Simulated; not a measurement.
# Sn2Lu2Ag2, PBE: a self-consistent calculation at fixed positions

Program: an electronic-structure code (development build), plane waves with its own PAW datasets. The cell is disordered. It was generated, and needn't be a real material.

## Input

Lengths are in Å, energies in eV and positions fractional. Keys for the starting density, mixing and convergence are left out.

```yaml
crystal:
  lattice:
    - [4.776816, 0.070794, -0.104406]
    - [-0.030827, 5.002288, -0.32501]
    - [0.035119, 0.217571, 6.425926]
  atoms:
    - { symbol: Sn, position: [0.365823, 0.77039, 0.887497] }
    - { symbol: Sn, position: [0.865281, 0.699631, 0.067633] }
    - { symbol: Lu, position: [0.203286, 0.610323, 0.455651] }
    - { symbol: Lu, position: [0.705314, 0.158448, 0.360603] }
    - { symbol: Ag, position: [0.695555, 0.240641, 0.835663] }
    - { symbol: Ag, position: [0.200302, 0.247874, 0.066533] }
kpoints:
  mp_grid: { grid: [4, 4, 3], shift: [0.0, 0.0, 0.0] }
magnetization:
  spin_polarized: false
scf:
  occupations: { method: fermi_dirac }
  lower_state_search: "off"
hamiltonian:
  pseudopotentials: { kind: paw }
  xc: pbe
basis:
  ecutwfc: 420
```

## Result

- Free energy: -56693.1125 eV per cell, -9448.8521 eV per atom (its zero depends on the PAW datasets)
- Energy extrapolated to zero smearing: -56693.0514 eV per cell
- Valence electrons: 116
- k-points at the start of the run: 26
- Spin: not polarised

Electrons near each atom are the smooth valence density's integral over a sphere (radii in Å: Sn 1.40, Lu 1.40, Ag 1.40). The spheres may overlap, only waves up to 11 Å⁻¹ are summed, and the values aren't ionic charges.

| Atom | Electrons |
|---|---|
| Sn 1 | 12.44 |
| Sn 2 | 12.48 |
| Lu 3 | 22.79 |
| Lu 4 | 22.77 |
| Ag 5 | 18.08 |
| Ag 6 | 18.20 |

Long-wave Fourier components of the smooth valence density, as the integral over the cell of the density times exp(-iG·r), in electrons:

| h k l | d, Å | Re | Im |
|---|---|---|---|
| 0 0 1 | 6.426 | 8.80 | -12.8 |
| 0 1 0 | 5.010 | -5.69 | -14.9 |
| 1 0 0 | 4.778 | -0.21 | -0.07 |
| 0 1 -1 | 4.012 | 11.5 | -5.26 |
| 0 1 1 | 3.893 | 1.45 | -7.73 |
| 1 0 -1 | 3.863 | 1.13 | 11.9 |
| 1 0 1 | 3.806 | 0.06 | -9.01 |
| 1 1 0 | 3.474 | 16.5 | 28.6 |
| 1 -1 0 | 3.441 | -35.8 | 12.9 |
| 0 0 2 | 3.213 | 21.2 | 30.7 |
| 1 1 -1 | 3.099 | -35.8 | -38.1 |
| 1 -1 1 | 3.046 | 32.9 | -18.7 |
| 1 -1 -1 | 3.021 | 22.7 | -8.62 |
| 1 1 1 | 3.015 | -7.47 | -15.2 |

This state isn't known to be the ground state.
